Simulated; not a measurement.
# IBi2HoCl4, PBE: a self-consistent calculation at fixed positions

Program: an electronic-structure code (development build), plane waves with its own PAW datasets. The cell is a known structure type with other elements put in, at an estimated volume. It was generated, and needn't be a real material.

## Input

Lengths are in Å, energies in eV and positions fractional. Keys for the starting density, mixing and convergence are left out.

```yaml
crystal:
  lattice:
    - [4.473204, 0.0, 0.0]
    - [0.0, 4.473204, 0.0]
    - [0.0, 0.0, 10.970971]
  atoms:
    - { symbol: I, position: [0.0, 0.0, 0.5] }
    - { symbol: Bi, position: [0.5, 0.5, 0.7416] }
    - { symbol: Bi, position: [0.5, 0.5, 0.2584] }
    - { symbol: Ho, position: [0.0, 0.0, 0.0] }
    - { symbol: Cl, position: [0.5, 0.0, 0.858] }
    - { symbol: Cl, position: [0.0, 0.5, 0.858] }
    - { symbol: Cl, position: [0.5, 0.0, 0.142] }
    - { symbol: Cl, position: [0.0, 0.5, 0.142] }
kpoints:
  mp_grid: { grid: [4, 4, 2], shift: [0.0, 0.0, 0.5] }
magnetization:
  spin_polarized: false
scf:
  occupations: { method: methfessel_paxton, width: 0.0597 }
  lower_state_search: "off"
hamiltonian:
  pseudopotentials: { kind: paw }
  xc: pbe
basis:
  ecutwfc: 420
```

## Result

- Free energy: -47943.6241 eV per cell, -5992.9530 eV per atom (its zero depends on the PAW datasets)
- Energy extrapolated to zero smearing: -47943.6182 eV per cell
- Valence electrons: 96
- k-points at the start of the run: 6
- Spin: not polarised

Electrons near each atom are the smooth valence density's integral over a sphere (radii in Å: I 1.40, Bi 1.40, Ho 1.40, Cl 1.28). The spheres may overlap, only waves up to 11 Å⁻¹ are summed, and the values aren't ionic charges.

| Atom | Electrons |
|---|---|
| I 1 | 15.01 |
| Bi 2 | 12.82 |
| Bi 3 | 12.82 |
| Ho 4 | 19.14 |
| Cl 5 | 6.40 |
| Cl 6 | 6.40 |
| Cl 7 | 6.40 |
| Cl 8 | 6.40 |

Long-wave Fourier components of the smooth valence density, as its integral over the cell times exp(-iG·r), in electrons:

| h k l | d, Å | Re | Im |
|---|---|---|---|
| 0 0 1 | 10.971 | 18.9 | 0.00 |
| 0 0 2 | 5.486 | 3.98 | 0.00 |
| 0 1 0 | 4.473 | 8.30 | 0.00 |
| 1 0 0 | 4.473 | 8.30 | 0.00 |
| 0 1 1 | 4.142 | 4.60 | 0.00 |
| 0 1 -1 | 4.142 | 4.60 | 0.00 |
| 1 0 1 | 4.142 | 4.60 | 0.00 |
| 1 0 -1 | 4.142 | 4.60 | 0.00 |
| 0 0 3 | 3.657 | -9.24 | 0.00 |
| 0 1 2 | 3.467 | 44.2 | 0.00 |
| 0 1 -2 | 3.467 | 44.2 | 0.00 |
| 1 0 2 | 3.467 | 44.2 | 0.00 |
| 1 0 -2 | 3.467 | 44.2 | 0.00 |
| 1 1 0 | 3.163 | 26.4 | 0.00 |

This state isn't known to be the ground state.
